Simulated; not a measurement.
# Y2F6Ag2Ba2, LDA: a self-consistent calculation at fixed positions

Program: an electronic-structure code (development build), plane waves with its own PAW datasets. The cell is a known structure type with other elements put in, at an estimated volume, with no exact symmetry. It was generated, and needn't be a real material.

## Input

Lengths are in Å, energies in eV and positions fractional. Keys for the starting density, mixing and convergence are left out.

```yaml
crystal:
  lattice:
    - [3.68649331, -0.01030002, -0.01144139]
    - [1.86029203, -6.16488744, -0.01901953]
    - [0.02870733, -0.02016288, -9.23274853]
  atoms:
    - { symbol: "Y", position: [0.057029, 0.964487, 0.003645] }
    - { symbol: "Y", position: [0.93616, 0.962323, 0.4939] }
    - { symbol: F, position: [0.652309, 0.71555, 0.961083] }
    - { symbol: F, position: [0.318383, 0.301837, 0.446276] }
    - { symbol: F, position: [0.431015, 0.240319, 0.06572] }
    - { symbol: F, position: [0.662219, 0.68752, 0.560274] }
    - { symbol: Ag, position: [0.53019, 0.911607, 0.78655] }
    - { symbol: Ag, position: [0.466023, 0.094845, 0.247373] }
    - { symbol: F, position: [0.023655, 0.847325, 0.243529] }
    - { symbol: F, position: [0.971284, 0.147368, 0.760611] }
    - { symbol: Ba, position: [0.263373, 0.504085, 0.754022] }
    - { symbol: Ba, position: [0.69413, 0.509103, 0.236648] }
kpoints:
  mp_grid: { grid: [5, 3, 2], shift: [0.5, 0.0, 0.5] }
magnetization:
  spin_polarized: false
scf:
  occupations: { method: fermi_dirac }
  lower_state_search: "off"
hamiltonian:
  pseudopotentials: { kind: paw }
  xc: lda
basis:
  ecutwfc: 420
```

## Result

- Free energy: -38735.0285 eV per cell, -3227.9190 eV per atom (its zero depends on the PAW datasets)
- Energy extrapolated to zero smearing: -38734.9192 eV per cell
- Valence electrons: 122
- k-points at the start of the run: 15
- Spin: not polarised

Electrons near each atom are the smooth valence density's integral over a sphere (radii in Å: Y 1.40, F 0.96, Ag 1.40, Ba 1.40). The spheres may overlap, only waves up to 11 Å⁻¹ are summed, and the values aren't ionic charges.

| Atom | Electrons |
|---|---|
| Y 1 | 9.02 |
| Y 2 | 8.81 |
| F 3 | 6.73 |
| F 4 | 6.64 |
| F 5 | 6.74 |
| F 6 | 6.66 |
| Ag 7 | 18.48 |
| Ag 8 | 18.59 |
| F 9 | 6.72 |
| F 10 | 6.67 |
| Ba 11 | 7.40 |
| Ba 12 | 7.40 |

Long-wave Fourier components of the smooth valence density, as its integral over the cell times exp(-iG·r), in electrons:

| h k l | d, Å | Re | Im |
|---|---|---|---|
| 0 0 1 | 9.233 | 6.14 | -1.87 |
| 0 1 0 | 6.160 | 33.3 | 3.88 |
| 0 1 1 | 5.134 | -8.89 | 1.05 |
| 0 1 -1 | 5.114 | 21.6 | 3.16 |
| 0 0 2 | 4.616 | -20.1 | 4.35 |
| 0 1 2 | 3.702 | -14.3 | 9.94 |
| 0 1 -2 | 3.686 | -9.70 | -1.25 |
| 1 1 0 | 3.537 | -19.5 | 3.58 |
| 1 0 0 | 3.526 | -20.6 | 1.73 |
| 1 1 1 | 3.311 | 15.4 | -4.61 |
| 1 0 1 | 3.299 | -10.4 | 1.16 |
| 1 1 -1 | 3.295 | -16.2 | -4.17 |
| 1 0 -1 | 3.289 | -0.37 | -2.76 |
| 0 2 0 | 3.080 | 5.24 | 0.29 |

This state isn't known to be the ground state.
